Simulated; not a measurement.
# Pt3Ce3Mg3, PBE: a self-consistent calculation at fixed positions

Program: an electronic-structure code (development build), plane waves with its own PAW datasets. The cell is strained, with displaced atoms. It was generated, and needn't be a real material.

## Input

Lengths are in Å, energies in eV and positions fractional. Keys for the starting density, mixing and convergence are left out.

```yaml
crystal:
  lattice:
    - [7.256817, 0.245491, -0.025691]
    - [-3.415806, 6.192459, -0.028536]
    - [-0.014081, -0.026189, 4.008534]
  atoms:
    - { symbol: Pt, position: [0.999577, 0.988316, 0.026614] }
    - { symbol: Ce, position: [0.413928, 0.994194, 0.99311] }
    - { symbol: Ce, position: [0.590599, 0.583637, 0.023159] }
    - { symbol: Ce, position: [0.005427, 0.419646, 0.003284] }
    - { symbol: Mg, position: [0.754826, 0.995549, 0.489391] }
    - { symbol: Mg, position: [0.247308, 0.245404, 0.493002] }
    - { symbol: Mg, position: [0.002728, 0.76366, 0.485306] }
    - { symbol: Pt, position: [0.665716, 0.328349, 0.502304] }
    - { symbol: Pt, position: [0.335299, 0.6712, 0.491444] }
kpoints:
  mp_grid: { grid: [3, 3, 5], shift: [0.0, 0.5, 0.5] }
magnetization:
  spin_polarized: false
scf:
  occupations: { method: fermi_dirac }
  lower_state_search: "off"
hamiltonian:
  pseudopotentials: { kind: paw }
  xc: pbe
basis:
  ecutwfc: 420
```

## Result

- Free energy: -63074.1956 eV per cell, -7008.2440 eV per atom (its zero depends on the PAW datasets)
- Energy extrapolated to zero smearing: -63073.9082 eV per cell
- Valence electrons: 120
- k-points at the start of the run: 23
- Spin: not polarised

Electrons near each atom are the smooth valence density's integral over a sphere (radii in Å: Pt 1.40, Ce 1.40, Mg 1.40). The spheres may overlap, only waves up to 11 Å⁻¹ are summed, and the values aren't ionic charges.

| Atom | Electrons |
|---|---|
| Pt 1 | 17.16 |
| Ce 2 | 9.46 |
| Ce 3 | 9.46 |
| Ce 4 | 9.42 |
| Mg 5 | 9.26 |
| Mg 6 | 9.22 |
| Mg 7 | 9.36 |
| Pt 8 | 17.12 |
| Pt 9 | 17.14 |

Long-wave Fourier components of the smooth valence density, as its integral over the cell times exp(-iG·r), in electrons:

| h k l | d, Å | Re | Im |
|---|---|---|---|
| 1 0 0 | 6.472 | 2.60 | -0.16 |
| 0 1 0 | 6.304 | 3.92 | 1.90 |
| 1 -1 0 | 6.106 | 2.73 | -1.29 |
| 0 0 1 | 4.008 | -17.4 | -5.30 |
| 1 1 0 | 3.746 | 23.8 | 4.33 |
| 2 -1 0 | 3.622 | 23.7 | -3.86 |
| 1 -2 0 | 3.533 | 23.1 | 1.75 |
| 1 0 -1 | 3.426 | 12.7 | 2.20 |
| 0 1 -1 | 3.402 | 9.40 | 2.37 |
| 1 0 1 | 3.389 | 12.6 | -2.13 |
| 0 1 1 | 3.363 | 12.5 | -0.34 |
| 1 -1 1 | 3.352 | 12.3 | -3.95 |
| 1 -1 -1 | 3.350 | 11.3 | 2.19 |
| 2 0 0 | 3.236 | 2.81 | -0.41 |

This state isn't known to be the ground state.
